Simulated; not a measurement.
# K3Sm2RbAu2, PBE: a self-consistent calculation at fixed positions

Program: an electronic-structure code (development build), plane waves with its own PAW datasets. The cell is a crystal's, with a point defect. It was generated, and needn't be a real material.

## Input

Lengths are in Å, energies in eV and positions fractional. Keys for the starting density, mixing and convergence are left out.

```yaml
crystal:
  lattice:
    - [4.766636, 0.093338, -0.148006]
    - [0.093338, 4.810988, 0.056592]
    - [-0.31368, 0.11994, 9.946153]
  atoms:
    - { symbol: K, position: [0.251759, 0.24495, 0.816298] }
    - { symbol: K, position: [0.770256, 0.753525, 0.188977] }
    - { symbol: Sm, position: [0.762403, 0.758974, 0.782563] }
    - { symbol: Sm, position: [0.256701, 0.25909, 0.227591] }
    - { symbol: K, position: [0.729775, 0.220131, 0.488749] }
    - { symbol: Rb, position: [0.238301, 0.759909, 0.506712] }
    - { symbol: Au, position: [0.741466, 0.247413, 0.997687] }
    - { symbol: Au, position: [0.243267, 0.736214, 0.996321] }
kpoints:
  mp_grid: { grid: [4, 4, 2], shift: [0.5, 0.0, 0.5] }
magnetization:
  spin_polarized: false
scf:
  occupations: { method: fermi_dirac }
  lower_state_search: "off"
hamiltonian:
  pseudopotentials: { kind: paw }
  xc: pbe
basis:
  ecutwfc: 420
```

## Result

- Free energy: -50655.5338 eV per cell, -6331.9417 eV per atom (its zero depends on the PAW datasets)
- Energy extrapolated to zero smearing: -50654.6003 eV per cell
- Valence electrons: 106
- k-points at the start of the run: 16
- Spin: not polarised

Electrons near each atom are the smooth valence density's integral over a sphere (radii in Å: K 1.40, Sm 1.40, Rb 1.40, Au 1.40). The spheres may overlap, only waves up to 11 Å⁻¹ are summed, and the values aren't ionic charges.

| Atom | Electrons |
|---|---|
| K 1 | 8.04 |
| K 2 | 8.01 |
| Sm 3 | 13.73 |
| Sm 4 | 13.73 |
| K 5 | 7.95 |
| Rb 6 | 7.55 |
| Au 7 | 17.83 |
| Au 8 | 17.84 |

Long-wave Fourier components of the smooth valence density, as its integral over the cell times exp(-iG·r), in electrons:

| h k l | d, Å | Re | Im |
|---|---|---|---|
| 0 0 1 | 9.929 | 31.5 | 0.17 |
| 0 0 2 | 4.965 | 12.1 | 3.43 |
| 0 1 0 | 4.807 | 0.90 | -0.50 |
| 1 0 0 | 4.757 | 0.65 | 0.43 |
| 1 0 -1 | 4.400 | 10.4 | -0.67 |
| 0 1 1 | 4.371 | -13.8 | 2.21 |
| 0 1 -1 | 4.284 | 8.79 | -0.26 |
| 1 0 1 | 4.188 | -8.87 | 0.49 |
| 1 0 -2 | 3.549 | -1.78 | 1.13 |
| 0 1 2 | 3.499 | 2.66 | -0.02 |
| 1 1 0 | 3.451 | 5.68 | 7.36 |
| 0 1 -2 | 3.410 | -2.16 | -1.04 |
| 1 0 2 | 3.331 | -0.68 | 0.68 |
| 1 -1 0 | 3.315 | -5.70 | -1.06 |

This state isn't known to be the ground state.
